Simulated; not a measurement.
# VSb3, PBE with spin-orbit coupling: a self-consistent calculation at fixed positions

Program: an electronic-structure code (development build), plane waves with its own PAW datasets. The cell is a known structure type with other elements put in, at an estimated volume. It was generated, and needn't be a real material.

## Input

Lengths are in Å, energies in eV and positions fractional. Keys for the starting density, mixing and convergence are left out.

```yaml
crystal:
  lattice:
    - [4.49916, 0.0, 0.0]
    - [0.0, 4.49916, 0.0]
    - [0.0, 0.0, 4.49916]
  atoms:
    - { symbol: V, position: [0.0, 0.0, 0.0] }
    - { symbol: Sb, position: [0.0, 0.5, 0.5] }
    - { symbol: Sb, position: [0.5, 0.0, 0.5] }
    - { symbol: Sb, position: [0.5, 0.5, 0.0] }
kpoints:
  mp_grid: { grid: [4, 4, 4], shift: [0.0, 0.0, 0.0] }
magnetization:
  noncollinear: true
  spin_orbit: true
scf:
  occupations: { method: fermi_dirac }
hamiltonian:
  pseudopotentials: { kind: paw_fr }
  xc: pbe
basis:
  ecutwfc: 420
```

## Result

- Free energy: -22370.7468 eV per cell, -5592.6867 eV per atom (its zero depends on the PAW datasets)
- Energy extrapolated to zero smearing: -22370.6188 eV per cell
- Valence electrons: 58
- k-points at the start of the run: 10
- Spin: spinor wavefunctions, with every site's spin moment under 0.01 μB

Electrons near each atom are the smooth valence density's integral over a sphere (radii in Å: V 1.40, Sb 1.40). The spheres may overlap, only waves up to 11 Å⁻¹ are summed, and the values aren't ionic charges.

| Atom | Electrons |
|---|---|
| V 1 | 11.75 |
| Sb 2 | 13.09 |
| Sb 3 | 13.09 |
| Sb 4 | 13.09 |

Long-wave Fourier components of the smooth valence density, as its integral over the cell times exp(-iG·r), in electrons:

| h k l | d, Å | Re | Im |
|---|---|---|---|
| 0 0 1 | 4.499 | -1.09 | 0.00 |
| 0 1 0 | 4.499 | -1.09 | 0.00 |
| 1 0 0 | 4.499 | -1.09 | 0.00 |
| 0 1 1 | 3.181 | -0.66 | 0.00 |
| 0 1 -1 | 3.181 | -0.66 | 0.00 |
| 1 0 1 | 3.181 | -0.66 | 0.00 |
| 1 0 -1 | 3.181 | -0.66 | 0.00 |
| 1 1 0 | 3.181 | -0.66 | 0.00 |
| 1 -1 0 | 3.181 | -0.66 | 0.00 |
| 1 1 1 | 2.598 | 30.7 | 0.00 |
| 1 1 -1 | 2.598 | 30.7 | 0.00 |
| 1 -1 1 | 2.598 | 30.7 | 0.00 |
| 1 -1 -1 | 2.598 | 30.7 | 0.00 |
| 0 0 2 | 2.250 | 26.6 | 0.00 |

A later search on this cell and these settings reached a state 184 meV per atom lower, so the state above isn't the ground state.
